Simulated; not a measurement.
# Ir7As24, a composed functional: a self-consistent calculation at fixed positions

Program: an electronic-structure code (development build), plane waves with its own PAW datasets. The cell is a crystal's, with a point defect. It was generated, and needn't be a real material.

## Input

Lengths are in Å, energies in eV and positions fractional. Keys for the starting density, mixing and convergence are left out.

```yaml
crystal:
  lattice:
    - [-0.147158, 8.410956, 8.439961]
    - [4.43808, -4.250491, 4.191414]
    - [4.304852, 4.110297, -4.198379]
  atoms:
    - { symbol: Ir, position: [0.248651, 0.250006, 0.250764] }
    - { symbol: Ir, position: [0.752485, 0.748757, 0.752223] }
    - { symbol: Ir, position: [0.000676, 0.999394, 0.50268] }
    - { symbol: Ir, position: [0.50002, 0.495783, 0.003436] }
    - { symbol: Ir, position: [0.74644, 0.241131, 0.246885] }
    - { symbol: Ir, position: [0.998967, 0.50375, 0.997403] }
    - { symbol: Ir, position: [0.496774, 0.010539, 0.504617] }
    - { symbol: As, position: [0.244593, 0.895702, 0.104337] }
    - { symbol: As, position: [0.748273, 0.403833, 0.596414] }
    - { symbol: As, position: [0.394468, 0.745589, 0.25171] }
    - { symbol: As, position: [0.897132, 0.247634, 0.763307] }
    - { symbol: As, position: [0.255829, 0.608348, 0.399678] }
    - { symbol: As, position: [0.753558, 0.105606, 0.902998] }
    - { symbol: As, position: [0.099629, 0.746863, 0.251685] }
    - { symbol: As, position: [0.598742, 0.251853, 0.748557] }
    - { symbol: As, position: [0.171561, 0.325923, 0.977829] }
    - { symbol: As, position: [0.675766, 0.816579, 0.470736] }
    - { symbol: As, position: [0.323903, 0.464464, 0.818292] }
    - { symbol: As, position: [0.825676, 0.977137, 0.313712] }
    - { symbol: As, position: [0.326462, 0.182377, 0.523018] }
    - { symbol: As, position: [0.828344, 0.679909, 0.036011] }
    - { symbol: As, position: [0.178364, 0.02937, 0.678538] }
    - { symbol: As, position: [0.667817, 0.530711, 0.180829] }
    - { symbol: As, position: [0.072571, 0.271057, 0.430534] }
    - { symbol: As, position: [0.570316, 0.769786, 0.91951] }
    - { symbol: As, position: [0.076557, 0.58102, 0.714997] }
    - { symbol: As, position: [0.57496, 0.0748, 0.221755] }
    - { symbol: As, position: [0.435875, 0.228415, 0.073418] }
    - { symbol: As, position: [0.919868, 0.72423, 0.57923] }
    - { symbol: As, position: [0.426184, 0.920675, 0.778772] }
    - { symbol: As, position: [0.925022, 0.413406, 0.275283] }
kpoints:
  mp_grid: { grid: [2, 3, 3], shift: [0.0, 0.5, 0.0] }
magnetization:
  spin_polarized: false
scf:
  occupations: { method: fermi_dirac }
  lower_state_search: "off"
hamiltonian:
  pseudopotentials: { kind: paw }
  xc: { exchange: r2scan, correlation: pbe }
basis:
  ecutwfc: 500
```

## Result

- Free energy: -200373.4573 eV per cell, -6463.6599 eV per atom (its zero depends on the PAW datasets)
- Energy extrapolated to zero smearing: -200373.3716 eV per cell
- Valence electrons: 479
- k-points at the start of the run: 10
- Spin: not polarised

Electrons near each atom are the smooth valence density's integral over a sphere (radii in Å: Ir 1.40, As 1.40). The spheres may overlap, only waves up to 11 Å⁻¹ are summed, and the values aren't ionic charges.

| Atom | Electrons |
|---|---|
| Ir 1 | 16.24 |
| Ir 2 | 16.31 |
| Ir 3 | 16.27 |
| Ir 4 | 16.42 |
| Ir 5 | 16.41 |
| Ir 6 | 16.31 |
| Ir 7 | 16.27 |
| As 8 | 14.04 |
| As 9 | 14.21 |
| As 10 | 14.26 |
| As 11 | 14.25 |
| As 12 | 14.09 |
| As 13 | 14.30 |
| As 14 | 14.26 |
| As 15 | 14.25 |
| As 16 | 14.30 |
| As 17 | 14.24 |
| As 18 | 14.09 |
| As 19 | 14.33 |
| As 20 | 14.39 |
| As 21 | 14.32 |
| As 22 | 14.06 |
| As 23 | 14.33 |
| As 24 | 14.32 |
| As 25 | 14.28 |
| As 26 | 14.05 |
| As 27 | 14.39 |
| As 28 | 14.35 |
| As 29 | 14.33 |
| As 30 | 14.09 |
| As 31 | 14.25 |

Long-wave Fourier components of the smooth valence density, as its integral over the cell times exp(-iG·r), in electrons:

| h k l | d, Å | Re | Im |
|---|---|---|---|
| 1 0 0 | 11.913 | -0.80 | 16.4 |
| 0 1 0 | 7.107 | -0.75 | -16.3 |
| 0 0 1 | 6.959 | 0.53 | -16.2 |
| 1 -1 0 | 6.151 | -19.9 | -1.26 |
| 1 0 -1 | 6.066 | -21.8 | 2.52 |
| 1 1 0 | 6.057 | -46.7 | 2.46 |
| 2 0 0 | 5.956 | -20.0 | 0.68 |
| 1 0 1 | 5.953 | -48.1 | 2.74 |
| 0 1 -1 | 5.921 | -49.0 | -0.36 |
| 1 1 -1 | 5.310 | 0.93 | 18.9 |
| 1 -1 1 | 5.294 | 0.17 | 16.5 |
| 2 -1 0 | 4.605 | 0.14 | -8.78 |
| 2 0 -1 | 4.574 | 4.78 | -14.9 |
| 2 1 0 | 4.526 | -2.09 | 10.9 |

This state isn't known to be the ground state.
